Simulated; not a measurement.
# TbB2Co3, r2SCAN: a self-consistent calculation at fixed positions

Program: an electronic-structure code (development build), plane waves with its own PAW datasets. The cell is a known structure type with other elements put in, then strained and with its atoms displaced. It was generated, and needn't be a real material.

## Input

Lengths are in Å, energies in eV and positions fractional. Keys for the starting density, mixing and convergence are left out.

```yaml
crystal:
  lattice:
    - [5.085143, -0.055909, 0.11661]
    - [-2.590991, 4.394105, -0.067934]
    - [0.07185, -0.006851, 3.144632]
  atoms:
    - { symbol: Tb, position: [0.002205, 0.02885, 0.057474] }
    - { symbol: B, position: [0.335506, 0.678901, 0.007662] }
    - { symbol: B, position: [0.701155, 0.359978, 0.974849] }
    - { symbol: Co, position: [0.521557, 0.005188, 0.484819] }
    - { symbol: Co, position: [0.551078, 0.518172, 0.473598] }
    - { symbol: Co, position: [0.021083, 0.533563, 0.518425] }
kpoints:
  mp_grid: { grid: [4, 4, 6], shift: [0.5, 0.0, 0.0] }
magnetization:
  spin_polarized: false
scf:
  occupations: { method: gaussian, width: 0.072 }
  lower_state_search: standard
hamiltonian:
  pseudopotentials: { kind: paw }
  xc: r2scan
basis:
  ecutwfc: 500
```

## Result

- Free energy: -25660.3214 eV per cell, -4276.7202 eV per atom (its zero depends on the PAW datasets)
- Energy extrapolated to zero smearing: -25660.3162 eV per cell
- Valence electrons: 76
- k-points at the start of the run: 48
- Spin: not polarised

Electrons near each atom are the smooth valence density's integral over a sphere (radii in Å: Tb 1.40, B 1.15, Co 1.39). The spheres may overlap, only waves up to 11 Å⁻¹ are summed, and the values aren't ionic charges.

| Atom | Electrons |
|---|---|
| Tb 1 | 16.97 |
| B 2 | 2.84 |
| B 3 | 2.95 |
| Co 4 | 17.18 |
| Co 5 | 17.16 |
| Co 6 | 17.38 |

Long-wave Fourier components of the smooth valence density, as its integral over the cell times exp(-iG·r), in electrons:

| h k l | d, Å | Re | Im |
|---|---|---|---|
| 1 -1 0 | 4.433 | -2.71 | -0.23 |
| 0 1 0 | 4.365 | -2.09 | 1.91 |
| 1 0 0 | 4.350 | -0.98 | 4.67 |
| 0 0 1 | 3.142 | -24.3 | -5.97 |
| 1 -1 1 | 2.616 | 20.8 | -2.12 |
| 1 0 1 | 2.593 | 20.3 | -3.05 |
| 0 1 -1 | 2.555 | 19.8 | -0.77 |
| 1 -2 0 | 2.550 | -0.62 | 8.88 |
| 0 1 1 | 2.546 | 18.6 | -8.98 |
| 2 -1 0 | 2.540 | 1.52 | 5.08 |
| 1 -1 -1 | 2.515 | 19.1 | 9.20 |
| 1 0 -1 | 2.503 | 18.4 | -4.31 |
| 1 1 0 | 2.502 | -0.19 | -1.41 |
| 2 -2 0 | 2.217 | 37.5 | -1.93 |

This state isn't known to be the ground state.
